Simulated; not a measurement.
# AsSi2F3, r2SCAN: a self-consistent calculation at fixed positions

Program: an electronic-structure code (development build), plane waves with its own PAW datasets. The cell is a crystal's, with a point defect. It was generated, and needn't be a real material.

## Input

Lengths are in Å, energies in eV and positions fractional. Keys for the starting density, mixing and convergence are left out.

```yaml
crystal:
  lattice:
    - [2.623047, 4.482557, 0.010628]
    - [-2.687534, 4.519789, 0.021557]
    - [-0.00661, 0.01124, 3.03692]
  atoms:
    - { symbol: As, position: [0.988248, 0.012553, 0.974538] }
    - { symbol: Si, position: [0.339255, 0.340672, 0.980581] }
    - { symbol: Si, position: [0.652316, 0.661024, 0.002787] }
    - { symbol: F, position: [0.481164, 0.508021, 0.474534] }
    - { symbol: F, position: [0.461721, 0.009936, 0.500941] }
    - { symbol: F, position: [0.994328, 0.516492, 0.472205] }
kpoints:
  mp_grid: { grid: [4, 4, 6], shift: [0.0, 0.5, 0.0] }
magnetization:
  spin_polarized: false
scf:
  occupations: { method: methfessel_paxton, width: 0.1725 }
  lower_state_search: "off"
hamiltonian:
  pseudopotentials: { kind: paw }
  xc: r2scan
total_charge: -1
basis:
  ecutwfc: 500
```

## Result

- Free energy: -8556.0300 eV per cell, -1426.0050 eV per atom (its zero depends on the PAW datasets)
- Energy extrapolated to zero smearing: -8556.0301 eV per cell
- Valence electrons: 45
- k-points at the start of the run: 48
- Spin: not polarised

Electrons near each atom are the smooth valence density's integral over a sphere (radii in Å: As 1.40, Si 1.40, F 0.96). The spheres may overlap, only waves up to 11 Å⁻¹ are summed, and the values aren't ionic charges.

| Atom | Electrons |
|---|---|
| As 1 | 14.08 |
| Si 2 | 3.41 |
| Si 3 | 3.33 |
| F 4 | 6.85 |
| F 5 | 6.80 |
| F 6 | 6.80 |

Long-wave Fourier components of the smooth valence density, as its integral over the cell times exp(-iG·r), in electrons:

| h k l | d, Å | Re | Im |
|---|---|---|---|
| 0 1 0 | 4.602 | 3.94 | -0.41 |
| 1 0 0 | 4.546 | 4.06 | -1.13 |
| 1 1 0 | 4.501 | 4.51 | -0.34 |
| 0 0 1 | 3.037 | -3.84 | 0.01 |
| 1 -1 0 | 2.655 | 5.34 | 0.10 |
| 1 2 0 | 2.628 | 5.10 | -2.26 |
| 2 1 0 | 2.597 | 4.68 | 1.92 |
| 0 1 1 | 2.543 | 13.2 | 1.87 |
| 0 1 -1 | 2.526 | 12.6 | -4.14 |
| 1 1 1 | 2.526 | 13.3 | 1.59 |
| 1 0 1 | 2.525 | 12.7 | 3.47 |
| 1 0 -1 | 2.525 | 13.0 | 0.96 |
| 1 1 -1 | 2.509 | 13.0 | -1.27 |
| 0 2 0 | 2.301 | 21.2 | -3.19 |

This state isn't known to be the ground state.
